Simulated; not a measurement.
# DyAs, PBE: a self-consistent calculation at fixed positions

Program: an electronic-structure code (development build), plane waves with its own PAW datasets. The cell is a known structure type with other elements put in, then strained and with its atoms displaced. It was generated, and needn't be a real material.

## Input

Lengths are in Å, energies in eV and positions fractional. Keys for the starting density, mixing and convergence are left out.

```yaml
crystal:
  lattice:
    - [0.025293, 2.990557, 2.99497]
    - [2.967522, 0.011347, 3.008916]
    - [2.982296, 3.019276, -0.003426]
  atoms:
    - { symbol: Dy, position: [0.500974, 0.564448, 0.502408] }
    - { symbol: As, position: [0.994944, 0.026285, 0.109756] }
kpoints:
  mp_grid: { grid: [5, 5, 5], shift: [0.5, 0.5, 0.0] }
magnetization:
  spin_polarized: false
scf:
  occupations: { method: fermi_dirac }
  lower_state_search: "off"
hamiltonian:
  pseudopotentials: { kind: paw }
  xc: pbe
basis:
  ecutwfc: 420
```

## Result

- Free energy: -15460.2959 eV per cell, -7730.1479 eV per atom (its zero depends on the PAW datasets)
- Energy extrapolated to zero smearing: -15459.9153 eV per cell
- Valence electrons: 35
- k-points at the start of the run: 63
- Spin: not polarised

Electrons near each atom are the smooth valence density's integral over a sphere (radii in Å: Dy 1.40, As 1.40). The spheres may overlap, only waves up to 11 Å⁻¹ are summed, and the values aren't ionic charges.

| Atom | Electrons |
|---|---|
| Dy 1 | 17.87 |
| As 2 | 14.17 |

Long-wave Fourier components of the smooth valence density, as its integral over the cell times exp(-iG·r), in electrons:

| h k l | d, Å | Re | Im |
|---|---|---|---|
| 0 0 1 | 3.469 | -5.35 | -6.87 |
| 1 1 1 | 3.463 | -5.12 | -2.40 |
| 0 1 0 | 3.446 | -1.83 | 3.64 |
| 1 0 0 | 3.424 | -2.79 | 0.43 |
| 1 1 0 | 3.004 | 21.6 | -6.39 |
| 1 0 1 | 2.999 | 20.6 | -6.46 |
| 0 1 1 | 2.962 | 18.0 | -12.7 |
| 0 1 -1 | 2.128 | 15.2 | 0.24 |
| 1 1 2 | 2.122 | 8.84 | -11.5 |
| 2 1 1 | 2.116 | 13.7 | -9.23 |
| 1 2 1 | 2.113 | 10.4 | -13.1 |
| 1 0 -1 | 2.105 | 14.8 | 5.03 |
| 1 -1 0 | 2.093 | 15.7 | 5.01 |
| 1 0 2 | 1.816 | -6.26 | -5.96 |

This state isn't known to be the ground state.
